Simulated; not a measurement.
# ScMnS2, r2SCAN +U: a self-consistent calculation at fixed positions

Program: an electronic-structure code (development build), plane waves with its own PAW datasets. The cell is a known structure type with other elements put in, then strained and with its atoms displaced. It was generated, and needn't be a real material.

## Input

Lengths are in Å, energies in eV and positions fractional. Keys for the starting density, mixing and convergence are left out.

```yaml
crystal:
  lattice:
    - [3.49764, -0.042025, -0.032294]
    - [-1.785215, 3.164545, 0.064568]
    - [-1.819089, 1.16951, 6.538822]
  atoms:
    - { symbol: Sc, position: [0.037861, 0.037182, 0.98467] }
    - { symbol: Mn, position: [0.54034, 0.535118, 0.509463] }
    - { symbol: S, position: [0.238027, 0.793918, 0.679291] }
    - { symbol: S, position: [0.66179, 0.183333, 0.291957] }
kpoints:
  mp_grid: { grid: [6, 6, 3], shift: [0.0, 0.0, 0.0] }
magnetization:
  spin_polarized: true
scf:
  occupations: { method: fermi_dirac }
hamiltonian:
  pseudopotentials: { kind: paw }
  xc: r2scan
  hubbard:
    projectors: all-electron-ortho-atomic
    sites: [{ species: Mn, l: d, u_eff: 6.83 }]
basis:
  ecutwfc: 500
```

## Result

- Free energy: -7859.1799 eV per cell, -1964.7950 eV per atom (its zero depends on the PAW datasets)
- Energy extrapolated to zero smearing: -7859.1626 eV per cell
- Valence electrons: 38
- k-points at the start of the run: 56
- Spin: collinear
- Total spin moment of the cell: about 4.1 μB

Electrons near each atom are the smooth valence density's integral over a sphere (radii in Å: Sc 1.40, Mn 1.40, S 1.32). The spheres may overlap, only waves up to 11 Å⁻¹ are summed, and the values aren't ionic charges. The spin moments are the program's own, from other spheres that don't overlap.

| Atom | Electrons | Spin moment, μB |
|---|---|---|
| Sc 1 | 9.39 | -0.39 |
| Mn 2 | 14.44 | 4.21 |
| S 3 | 5.67 | 0.02 |
| S 4 | 5.56 | 0.01 |

Eigenvalues of the Hubbard occupation matrices (spin up; spin down):

- Mn 2 3d: 0.98 0.99 0.99 0.99 0.99; 0.03 0.03 0.04 0.10 0.12

Long-wave Fourier components of the smooth valence density, as its integral over the cell times exp(-iG·r), in electrons:

| h k l | d, Å | Re | Im |
|---|---|---|---|
| 0 0 1 | 6.503 | -7.67 | 1.36 |
| 0 0 2 | 3.252 | 12.6 | -0.84 |
| 0 1 0 | 3.087 | -2.04 | 0.93 |
| 1 -1 -1 | 3.062 | -2.74 | -0.73 |
| 0 1 1 | 3.018 | 10.8 | -4.68 |
| 1 0 0 | 2.990 | -5.11 | 0.70 |
| 1 -1 0 | 2.917 | 11.3 | -1.64 |
| 1 0 -1 | 2.890 | 11.6 | -4.92 |
| 1 -1 -2 | 2.645 | 18.5 | -0.07 |
| 0 1 -1 | 2.605 | 17.7 | -3.38 |
| 1 0 1 | 2.571 | 17.8 | -2.12 |
| 0 1 2 | 2.485 | -2.11 | 3.12 |
| 1 0 -2 | 2.392 | -1.54 | -0.55 |
| 1 -1 1 | 2.385 | -2.43 | 1.72 |

This state isn't known to be the ground state.
